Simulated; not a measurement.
# Tl4Zr2B6, PBE: a self-consistent calculation at fixed positions

Program: an electronic-structure code (development build), plane waves with its own PAW datasets. The cell is a known structure type with other elements put in, at an estimated volume. It was generated, and needn't be a real material.

## Input

Lengths are in Å, energies in eV and positions fractional. Keys for the starting density, mixing and convergence are left out.

```yaml
crystal:
  lattice:
    - [7.010936, 0.0, 0.0]
    - [0.0, 3.334665, 0.0]
    - [-1.184124, 0.0, 9.023505]
  atoms:
    - { symbol: Tl, position: [0.06374, 0.25, 0.66029] }
    - { symbol: Tl, position: [0.93626, 0.75, 0.33971] }
    - { symbol: Tl, position: [0.75009, 0.25, 0.00227] }
    - { symbol: Tl, position: [0.24991, 0.75, 0.99773] }
    - { symbol: Zr, position: [0.41111, 0.25, 0.33548] }
    - { symbol: Zr, position: [0.58889, 0.75, 0.66452] }
    - { symbol: B, position: [0.1362, 0.25, 0.1927] }
    - { symbol: B, position: [0.8638, 0.75, 0.8073] }
    - { symbol: B, position: [0.4565, 0.25, 0.7868] }
    - { symbol: B, position: [0.5435, 0.75, 0.2132] }
    - { symbol: B, position: [0.6888, 0.25, 0.51506] }
    - { symbol: B, position: [0.3112, 0.75, 0.48494] }
kpoints:
  mp_grid: { grid: [3, 5, 2], shift: [0.0, 0.0, 0.0] }
magnetization:
  spin_polarized: false
scf:
  occupations: { method: gaussian, width: 0.0212 }
  lower_state_search: "off"
hamiltonian:
  pseudopotentials: { kind: paw }
  xc: pbe
basis:
  ecutwfc: 420
```

## Result

- Free energy: -55064.3434 eV per cell, -4588.6953 eV per atom (its zero depends on the PAW datasets)
- Energy extrapolated to zero smearing: -55064.3415 eV per cell
- Valence electrons: 94
- k-points at the start of the run: 12
- Spin: not polarised

Electrons near each atom are the smooth valence density's integral over a sphere (radii in Å: Tl 1.40, Zr 1.40, B 1.15). The spheres may overlap, only waves up to 11 Å⁻¹ are summed, and the values aren't ionic charges.

| Atom | Electrons |
|---|---|
| Tl 1 | 11.27 |
| Tl 2 | 11.27 |
| Tl 3 | 11.26 |
| Tl 4 | 11.26 |
| Zr 5 | 10.55 |
| Zr 6 | 10.55 |
| B 7 | 2.47 |
| B 8 | 2.47 |
| B 9 | 2.49 |
| B 10 | 2.49 |
| B 11 | 2.55 |
| B 12 | 2.55 |

Long-wave Fourier components of the smooth valence density, as its integral over the cell times exp(-iG·r), in electrons:

| h k l | d, Å | Re | Im |
|---|---|---|---|
| 0 0 1 | 9.024 | -2.40 | 0.00 |
| 1 0 0 | 6.951 | -0.22 | 0.00 |
| 1 0 -1 | 5.890 | 3.89 | 0.00 |
| 1 0 1 | 5.190 | -4.00 | 0.00 |
| 0 0 2 | 4.512 | -0.08 | 0.00 |
| 1 0 -2 | 4.032 | -1.54 | 0.00 |
| 1 0 2 | 3.578 | 0.16 | 0.00 |
| 2 0 0 | 3.476 | 1.25 | 0.00 |
| 2 0 -1 | 3.395 | -37.4 | 0.00 |
| 0 1 1 | 3.128 | 1.58 | 0.00 |
| 0 1 -1 | 3.128 | -1.58 | 0.00 |
| 2 0 1 | 3.111 | -5.51 | 0.00 |
| 0 0 3 | 3.008 | 33.0 | 0.00 |
| 1 1 0 | 3.007 | 1.87 | 0.00 |

This state isn't known to be the ground state.
